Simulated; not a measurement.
# Au2In4Tl6Y2, a composed functional: a self-consistent calculation at fixed positions

Program: an electronic-structure code (development build), plane waves with its own PAW datasets. The cell is a stack of two films. It was generated, and needn't be a real material.

## Input

Lengths are in Å, energies in eV and positions fractional. Keys for the starting density, mixing and convergence are left out.

```yaml
crystal:
  lattice:
    - [4.625316, 0.114636, 0.012771]
    - [0.114636, 4.538995, -0.053702]
    - [0.044905, -0.188827, 15.665956]
  atoms:
    - { symbol: Au, position: [0.947201, 0.673108, 0.141697] }
    - { symbol: Au, position: [0.426656, 0.201243, 0.342109] }
    - { symbol: In, position: [0.926174, 0.187377, 0.060427] }
    - { symbol: In, position: [0.402837, 0.695436, 0.241062] }
    - { symbol: In, position: [0.417823, 0.706024, 0.047635] }
    - { symbol: In, position: [0.899254, 0.213894, 0.245222] }
    - { symbol: Tl, position: [0.490218, 0.907832, 0.476389] }
    - { symbol: Tl, position: [0.479655, 0.916584, 0.766076] }
    - { symbol: Tl, position: [0.953112, 0.428705, 0.491446] }
    - { symbol: Tl, position: [0.949754, 0.401429, 0.767654] }
    - { symbol: Tl, position: [0.953251, 0.90919, 0.632316] }
    - { symbol: Tl, position: [0.943953, 0.931264, 0.914858] }
    - { symbol: "Y", position: [0.438232, 0.409631, 0.631109] }
    - { symbol: "Y", position: [0.484928, 0.442524, 0.905643] }
kpoints:
  mp_grid: { grid: [4, 4, 2], shift: [0.5, 0.0, 0.0] }
magnetization:
  spin_polarized: false
scf:
  occupations: { method: fermi_dirac }
  lower_state_search: "off"
hamiltonian:
  pseudopotentials: { kind: paw }
  xc: { exchange: r2scan, correlation: pbesol }
basis:
  ecutwfc: 500
```

## Result

- Free energy: -125408.3789 eV per cell, -8957.7413 eV per atom (its zero depends on the PAW datasets)
- Energy extrapolated to zero smearing: -125408.2836 eV per cell
- Valence electrons: 190
- k-points at the start of the run: 16
- Spin: not polarised

Electrons near each atom are the smooth valence density's integral over a sphere (radii in Å: Au 1.40, In 1.40, Tl 1.40, Y 1.40). The spheres may overlap, only waves up to 11 Å⁻¹ are summed, and the values aren't ionic charges.

| Atom | Electrons |
|---|---|
| Au 1 | 18.22 |
| Au 2 | 18.01 |
| In 3 | 11.75 |
| In 4 | 11.53 |
| In 5 | 11.74 |
| In 6 | 11.54 |
| Tl 7 | 11.43 |
| Tl 8 | 11.50 |
| Tl 9 | 11.35 |
| Tl 10 | 11.48 |
| Tl 11 | 11.47 |
| Tl 12 | 11.54 |
| Y 13 | 8.94 |
| Y 14 | 9.08 |

Long-wave Fourier components of the smooth valence density, as its integral over the cell times exp(-iG·r), in electrons:

| h k l | d, Å | Re | Im |
|---|---|---|---|
| 0 0 1 | 15.662 | 8.01 | -11.7 |
| 0 0 2 | 7.831 | -8.56 | -10.3 |
| 0 0 3 | 5.221 | -3.36 | -2.85 |
| 1 0 0 | 4.621 | 3.71 | 4.42 |
| 0 1 0 | 4.534 | 0.70 | 1.90 |
| 1 0 1 | 4.440 | 12.2 | 8.55 |
| 1 0 -1 | 4.424 | 20.8 | 4.25 |
| 0 1 -1 | 4.383 | -2.27 | 12.7 |
| 0 1 1 | 4.327 | -7.59 | 19.9 |
| 1 0 2 | 3.991 | 11.0 | -26.3 |
| 1 0 -2 | 3.968 | -4.43 | 30.8 |
| 0 1 -2 | 3.965 | -22.7 | -3.71 |
| 0 0 4 | 3.916 | 6.25 | -4.96 |
| 0 1 2 | 3.883 | 24.4 | 16.7 |

This state isn't known to be the ground state.
